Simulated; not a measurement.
# TbBi2ClO4, PBE: a self-consistent calculation at fixed positions

Program: an electronic-structure code (development build), plane waves with its own PAW datasets. The cell is strained, with displaced atoms. It was generated, and needn't be a real material.

## Input

Lengths are in Å, energies in eV and positions fractional. Keys for the starting density, mixing and convergence are left out.

```yaml
crystal:
  lattice:
    - [3.844191, -0.004487, -0.00067]
    - [-0.004487, 3.845513, 0.001524]
    - [-0.001546, 0.003517, 8.894855]
  atoms:
    - { symbol: Tb, position: [0.003965, 0.970219, 0.990778] }
    - { symbol: Bi, position: [0.514959, 0.487949, 0.715864] }
    - { symbol: Bi, position: [0.541132, 0.504714, 0.26514] }
    - { symbol: Cl, position: [0.00085, 0.990298, 0.511929] }
    - { symbol: O, position: [0.477344, 0.993835, 0.833515] }
    - { symbol: O, position: [0.017128, 0.50193, 0.844331] }
    - { symbol: O, position: [0.515354, 0.025795, 0.176837] }
    - { symbol: O, position: [0.017529, 0.467634, 0.163916] }
kpoints:
  mp_grid: { grid: [5, 5, 2], shift: [0.5, 0.5, 0.5] }
magnetization:
  spin_polarized: false
scf:
  occupations: { method: fermi_dirac }
  lower_state_search: "off"
hamiltonian:
  pseudopotentials: { kind: paw }
  xc: pbe
basis:
  ecutwfc: 420
```

## Result

- Free energy: -38085.0748 eV per cell, -4760.6343 eV per atom (its zero depends on the PAW datasets)
- Energy extrapolated to zero smearing: -38084.7154 eV per cell
- Valence electrons: 80
- k-points at the start of the run: 25
- Spin: not polarised

Electrons near each atom are the smooth valence density's integral over a sphere (radii in Å: Tb 1.40, Bi 1.40, Cl 1.28, O 0.95). The spheres may overlap, only waves up to 11 Å⁻¹ are summed, and the values aren't ionic charges.

| Atom | Electrons |
|---|---|
| Tb 1 | 16.90 |
| Bi 2 | 12.76 |
| Bi 3 | 13.08 |
| Cl 4 | 6.19 |
| O 5 | 5.72 |
| O 6 | 5.72 |
| O 7 | 5.77 |
| O 8 | 5.75 |

Long-wave Fourier components of the smooth valence density, as its integral over the cell times exp(-iG·r), in electrons:

| h k l | d, Å | Re | Im |
|---|---|---|---|
| 0 0 1 | 8.895 | 18.7 | 0.89 |
| 0 0 2 | 4.447 | -11.0 | -0.85 |
| 0 1 0 | 3.845 | -1.20 | 0.80 |
| 1 0 0 | 3.844 | -0.66 | 1.67 |
| 0 1 1 | 3.531 | 9.78 | 2.73 |
| 1 0 -1 | 3.529 | 9.73 | -2.48 |
| 0 1 -1 | 3.529 | 11.8 | 0.28 |
| 1 0 1 | 3.528 | 14.7 | -0.38 |
| 0 0 3 | 2.965 | -2.90 | 5.60 |
| 0 1 2 | 2.910 | 25.5 | 5.85 |
| 1 0 -2 | 2.909 | 29.0 | -4.77 |
| 1 0 2 | 2.908 | 30.7 | 0.04 |
| 0 1 -2 | 2.908 | 29.6 | 0.78 |
| 1 -1 0 | 2.722 | 10.6 | -4.24 |

This state isn't known to be the ground state.
